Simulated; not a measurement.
# Ge6Ti10, r2SCAN: a self-consistent calculation at fixed positions

Program: an electronic-structure code (development build), plane waves with its own PAW datasets. The cell is a slab in vacuum. It was generated, and needn't be a real material.

## Input

Lengths are in Å, energies in eV and positions fractional. Keys for the starting density, mixing and convergence are left out.

```yaml
crystal:
  lattice:
    - [7.232985, 0.0, 0.0]
    - [3.365668, -8.365676, 0.0]
    - [0.0, 0.0, 16.492659]
  atoms:
    - { symbol: Ge, position: [0.612048, 0.372333, 0.015872] }
    - { symbol: Ge, position: [0.659825, 0.944588, 0.039098] }
    - { symbol: Ge, position: [0.020664, 0.505927, 0.065212] }
    - { symbol: Ge, position: [0.590433, 0.323413, 0.192172] }
    - { symbol: Ge, position: [0.556958, 0.752422, 0.180561] }
    - { symbol: Ge, position: [0.09744, 0.189387, 0.140084] }
    - { symbol: Ti, position: [0.366157, 0.22723, 0.067034] }
    - { symbol: Ti, position: [0.662764, 0.633089, 0.01695] }
    - { symbol: Ti, position: [0.799643, 0.454213, 0.128913] }
    - { symbol: Ti, position: [0.514525, 0.043125, 0.177298] }
    - { symbol: Ti, position: [0.322395, 0.598926, 0.110722] }
    - { symbol: Ti, position: [0.259446, 0.942284, 0.050445] }
    - { symbol: Ti, position: [0.211164, 0.892397, 0.211631] }
    - { symbol: Ti, position: [0.858862, 0.059305, 0.085042] }
    - { symbol: Ti, position: [0.922486, 0.766807, 0.155927] }
    - { symbol: Ti, position: [0.207476, 0.435231, 0.236563] }
kpoints:
  mp_grid: { grid: [3, 2, 1], shift: [0.0, 0.0, 0.0] }
magnetization:
  spin_polarized: false
scf:
  occupations: { method: fermi_dirac }
  lower_state_search: "off"
hamiltonian:
  pseudopotentials: { kind: paw }
  xc: r2scan
basis:
  ecutwfc: 500
```

## Result

- Free energy: -50851.8664 eV per cell, -3178.2417 eV per atom (its zero depends on the PAW datasets)
- Energy extrapolated to zero smearing: -50851.4858 eV per cell
- Valence electrons: 204
- k-points at the start of the run: 4
- Spin: not polarised

Electrons near each atom are the smooth valence density's integral over a sphere (radii in Å: Ge 1.40, Ti 1.40). The spheres may overlap, only waves up to 11 Å⁻¹ are summed, and the values aren't ionic charges.

| Atom | Electrons |
|---|---|
| Ge 1 | 13.03 |
| Ge 2 | 13.34 |
| Ge 3 | 13.44 |
| Ge 4 | 12.99 |
| Ge 5 | 13.21 |
| Ge 6 | 13.28 |
| Ti 7 | 10.97 |
| Ti 8 | 10.91 |
| Ti 9 | 11.50 |
| Ti 10 | 10.98 |
| Ti 11 | 10.73 |
| Ti 12 | 10.76 |
| Ti 13 | 10.80 |
| Ti 14 | 11.05 |
| Ti 15 | 10.76 |
| Ti 16 | 10.51 |

Long-wave Fourier components of the smooth valence density, as its integral over the cell times exp(-iG·r), in electrons:

| h k l | d, Å | Re | Im |
|---|---|---|---|
| 0 0 1 | 16.493 | 136 | -121 |
| 0 1 0 | 8.366 | -5.24 | -4.33 |
| 0 0 2 | 8.246 | 14.9 | -126 |
| 0 1 1 | 7.461 | -4.87 | -2.77 |
| 0 1 -1 | 7.461 | -1.20 | -4.76 |
| 1 0 0 | 6.710 | -20.2 | 6.62 |
| 1 1 0 | 6.565 | -8.88 | -5.71 |
| 1 0 1 | 6.215 | -20.8 | 22.8 |
| 1 0 -1 | 6.215 | -6.14 | 7.14 |
| 1 1 1 | 6.100 | -8.47 | -1.17 |
| 1 1 -1 | 6.100 | -5.15 | -11.8 |
| 0 1 2 | 5.873 | -5.40 | -5.45 |
| 0 1 -2 | 5.873 | 0.86 | -0.76 |
| 0 0 3 | 5.498 | -32.7 | -50.2 |

This state isn't known to be the ground state.
